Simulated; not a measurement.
# Pb2O6Rb4, r2SCAN: a self-consistent calculation at fixed positions

Program: an electronic-structure code (development build), plane waves with its own PAW datasets. The cell is strained, with displaced atoms. It was generated, and needn't be a real material.

## Input

Lengths are in Å, energies in eV and positions fractional. Keys for the starting density, mixing and convergence are left out.

```yaml
crystal:
  lattice:
    - [5.63305, 4.115787, -0.14946]
    - [5.375544, -3.743376, 0.140185]
    - [0.005144, 0.232327, -6.149011]
  atoms:
    - { symbol: Pb, position: [0.095502, 0.874753, 0.787509] }
    - { symbol: Pb, position: [0.901841, 0.123393, 0.218311] }
    - { symbol: O, position: [0.100991, 0.13931, 0.016243] }
    - { symbol: O, position: [0.878898, 0.913454, 0.449501] }
    - { symbol: O, position: [0.856492, 0.879911, 0.997008] }
    - { symbol: O, position: [0.118425, 0.106409, 0.54614] }
    - { symbol: O, position: [0.406663, 0.617284, 0.811643] }
    - { symbol: O, position: [0.599449, 0.356479, 0.219624] }
    - { symbol: Rb, position: [0.47584, 0.214521, 0.731485] }
    - { symbol: Rb, position: [0.504245, 0.807155, 0.24516] }
    - { symbol: Rb, position: [0.8075, 0.533973, 0.751622] }
    - { symbol: Rb, position: [0.207469, 0.495013, 0.209841] }
kpoints:
  mp_grid: { grid: [3, 3, 3], shift: [0.5, 0.0, 0.5] }
magnetization:
  spin_polarized: false
scf:
  occupations: { method: gaussian, width: 0.0635 }
  lower_state_search: "off"
hamiltonian:
  pseudopotentials: { kind: paw }
  xc: r2scan
basis:
  ecutwfc: 500
```

## Result

- Free energy: -40361.9620 eV per cell, -3363.4968 eV per atom (its zero depends on the PAW datasets)
- Energy extrapolated to zero smearing: -40361.9620 eV per cell
- Valence electrons: 100
- k-points at the start of the run: 14
- Spin: not polarised

Electrons near each atom are the smooth valence density's integral over a sphere (radii in Å: Pb 1.40, O 0.95, Rb 1.40). The spheres may overlap, only waves up to 11 Å⁻¹ are summed, and the values aren't ionic charges.

| Atom | Electrons |
|---|---|
| Pb 1 | 12.08 |
| Pb 2 | 12.50 |
| O 3 | 5.77 |
| O 4 | 5.58 |
| O 5 | 5.66 |
| O 6 | 5.52 |
| O 7 | 5.50 |
| O 8 | 5.53 |
| Rb 9 | 7.48 |
| Rb 10 | 7.46 |
| Rb 11 | 7.48 |
| Rb 12 | 7.49 |

Long-wave Fourier components of the smooth valence density, as its integral over the cell times exp(-iG·r), in electrons:

| h k l | d, Å | Re | Im |
|---|---|---|---|
| 1 0 0 | 6.587 | 16.4 | 0.43 |
| 0 1 0 | 6.186 | 15.9 | -0.64 |
| 0 0 1 | 6.136 | 9.86 | -0.86 |
| 1 1 0 | 5.495 | 24.5 | 1.74 |
| 1 0 1 | 4.634 | 10.9 | -0.56 |
| 0 1 -1 | 4.493 | 7.94 | 3.73 |
| 1 0 -1 | 4.358 | -6.83 | -1.38 |
| 0 1 1 | 4.231 | -11.8 | -0.06 |
| 1 1 -1 | 4.098 | 3.46 | 2.75 |
| 1 1 1 | 4.090 | 5.44 | -1.13 |
| 1 -1 0 | 3.915 | 21.2 | 2.15 |
| 1 -1 1 | 3.418 | 27.0 | 5.72 |
| 2 1 0 | 3.406 | 5.24 | -2.29 |
| 2 0 0 | 3.294 | 11.6 | 1.90 |

This state isn't known to be the ground state.
